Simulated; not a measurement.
# PtSnHf, HSE06 with spin-orbit coupling: a self-consistent calculation at fixed positions

Program: an electronic-structure code (development build), plane waves with its own PAW datasets. The cell is strained, with displaced atoms. It was generated, and needn't be a real material.

## Input

Lengths are in Å, energies in eV and positions fractional. Keys for the starting density, mixing and convergence are left out.

```yaml
crystal:
  lattice:
    - [-0.038313, 3.192502, 3.160291]
    - [3.064275, 0.073572, 3.048407]
    - [3.097143, 3.113486, 0.040704]
  atoms:
    - { symbol: Pt, position: [0.506016, 0.479858, 0.499349] }
    - { symbol: Sn, position: [0.981232, 0.00832, 0.001638] }
    - { symbol: Hf, position: [0.216224, 0.244269, 0.2768] }
kpoints:
  mp_grid: { grid: [3, 3, 3], shift: [0, 0, 0] }
magnetization:
  noncollinear: true
  spin_orbit: true
scf:
  occupations: { method: fermi_dirac }
hamiltonian:
  pseudopotentials: { kind: paw_fr }
  xc: hse06
basis:
  ecutwfc: 420
```

## Result

The hybrid ran on the mesh above. Its free energy and density were then corrected to a 5×5×5 mesh, by adding the change that a PBE run showed between the two meshes.

- Free energy: -34287.0134 eV per cell, -11429.0045 eV per atom (its zero depends on the PAW datasets)
- Valence electrons: 58
- k-points at the start of the run: 14
- Spin: spinor wavefunctions, with every site's spin moment under 0.01 μB

Electrons near each atom are the smooth valence density's integral over a sphere (radii in Å: Pt 1.40, Sn 1.40, Hf 1.40). The spheres may overlap, only waves up to 11 Å⁻¹ are summed, and the values aren't ionic charges.

| Atom | Electrons |
|---|---|
| Pt 1 | 17.18 |
| Sn 2 | 12.63 |
| Hf 3 | 24.38 |

Long-wave Fourier components of the smooth valence density, as the integral over the cell of the density times exp(-iG·r), in electrons:

| h k l | d, Å | Re | Im |
|---|---|---|---|
| 1 0 0 | 3.667 | 0.84 | -17.4 |
| 1 1 1 | 3.607 | -4.69 | 18.6 |
| 0 0 1 | 3.545 | -6.38 | -19.0 |
| 0 1 0 | 3.495 | -2.36 | -21.0 |
| 1 0 1 | 3.113 | 1.80 | -0.26 |
| 0 1 1 | 3.099 | 1.84 | 3.32 |
| 1 1 0 | 3.081 | 2.26 | -2.84 |
| 2 1 1 | 2.246 | 26.8 | 5.42 |
| 1 0 -1 | 2.210 | 25.9 | 5.46 |
| 1 -1 0 | 2.197 | 26.3 | 2.14 |
| 1 1 2 | 2.196 | 26.6 | -0.20 |
| 1 2 1 | 2.160 | 25.9 | 3.11 |
| 0 1 -1 | 2.138 | 25.5 | 3.27 |
| 2 0 1 | 1.905 | -3.87 | 12.5 |

This state isn't known to be the ground state.
